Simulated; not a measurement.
# Pb2Ti2O6, r2SCAN: a self-consistent calculation at fixed positions

Program: an electronic-structure code (development build), plane waves with its own PAW datasets. The cell matches entry 2107533 of the Crystallography Open Database, at 0.990 times its volume per atom.

## Input

Lengths are in Å, energies in eV and positions fractional. Keys for the starting density, mixing and convergence are left out.

```yaml
crystal:
  lattice:
    - [3.95727398, 3.95727398, 0.0]
    - [3.95727398, -3.95727398, 0.0]
    - [0.0, 0.0, 3.95727398]
  atoms:
    - { symbol: Pb, position: [0.0, 0.0, 0.0] }
    - { symbol: Pb, position: [0.5, 0.5, 0.0] }
    - { symbol: Ti, position: [0.0, 0.5, 0.5] }
    - { symbol: Ti, position: [0.5, 0.0, 0.5] }
    - { symbol: O, position: [0.25, 0.75, 0.5] }
    - { symbol: O, position: [0.75, 0.25, 0.5] }
    - { symbol: O, position: [0.25, 0.25, 0.5] }
    - { symbol: O, position: [0.75, 0.75, 0.5] }
    - { symbol: O, position: [0.0, 0.5, 0.0] }
    - { symbol: O, position: [0.5, 0.0, 0.0] }
kpoints:
  mp_grid: { grid: [3, 3, 5], shift: [0.0, 0.0, 0.0] }
magnetization:
  spin_polarized: true
scf:
  occupations: { method: fermi_dirac }
hamiltonian:
  pseudopotentials: { kind: paw }
  xc: r2scan
basis:
  ecutwfc: 500
```

## Result

- Free energy: -32271.5039 eV per cell, -3227.1504 eV per atom (its zero depends on the PAW datasets)
- Energy extrapolated to zero smearing: -32271.5039 eV per cell
- Valence electrons: 88
- k-points at the start of the run: 9
- Spin: collinear, with every site's spin moment under 0.01 μB

Electrons near each atom are the smooth valence density's integral over a sphere (radii in Å: Pb 1.40, Ti 1.40, O 0.95). The spheres may overlap, only waves up to 11 Å⁻¹ are summed, and the values aren't ionic charges.

| Atom | Electrons |
|---|---|
| Pb 1 | 11.76 |
| Pb 2 | 11.76 |
| Ti 3 | 11.77 |
| Ti 4 | 11.77 |
| O 5 | 5.73 |
| O 6 | 5.73 |
| O 7 | 5.73 |
| O 8 | 5.73 |
| O 9 | 5.73 |
| O 10 | 5.73 |

Long-wave Fourier components of the smooth valence density, as its integral over the cell times exp(-iG·r), in electrons:

| h k l | d, Å | Re | Im |
|---|---|---|---|
| 0 0 1 | 3.957 | -8.70 | 0.00 |
| 1 1 0 | 3.957 | -8.70 | 0.00 |
| 1 -1 0 | 3.957 | -8.70 | 0.00 |
| 0 2 0 | 2.798 | 18.6 | 0.00 |
| 1 1 1 | 2.798 | 18.6 | 0.00 |
| 1 1 -1 | 2.798 | 18.6 | 0.00 |
| 1 -1 1 | 2.798 | 18.6 | 0.00 |
| 1 -1 -1 | 2.798 | 18.6 | 0.00 |
| 2 0 0 | 2.798 | 18.6 | 0.00 |
| 0 2 1 | 2.285 | 21.2 | 0.00 |
| 0 2 -1 | 2.285 | 21.2 | 0.00 |
| 2 0 1 | 2.285 | 21.2 | 0.00 |
| 2 0 -1 | 2.285 | 21.2 | 0.00 |
| 0 0 2 | 1.979 | 35.8 | 0.00 |

This state isn't known to be the ground state.
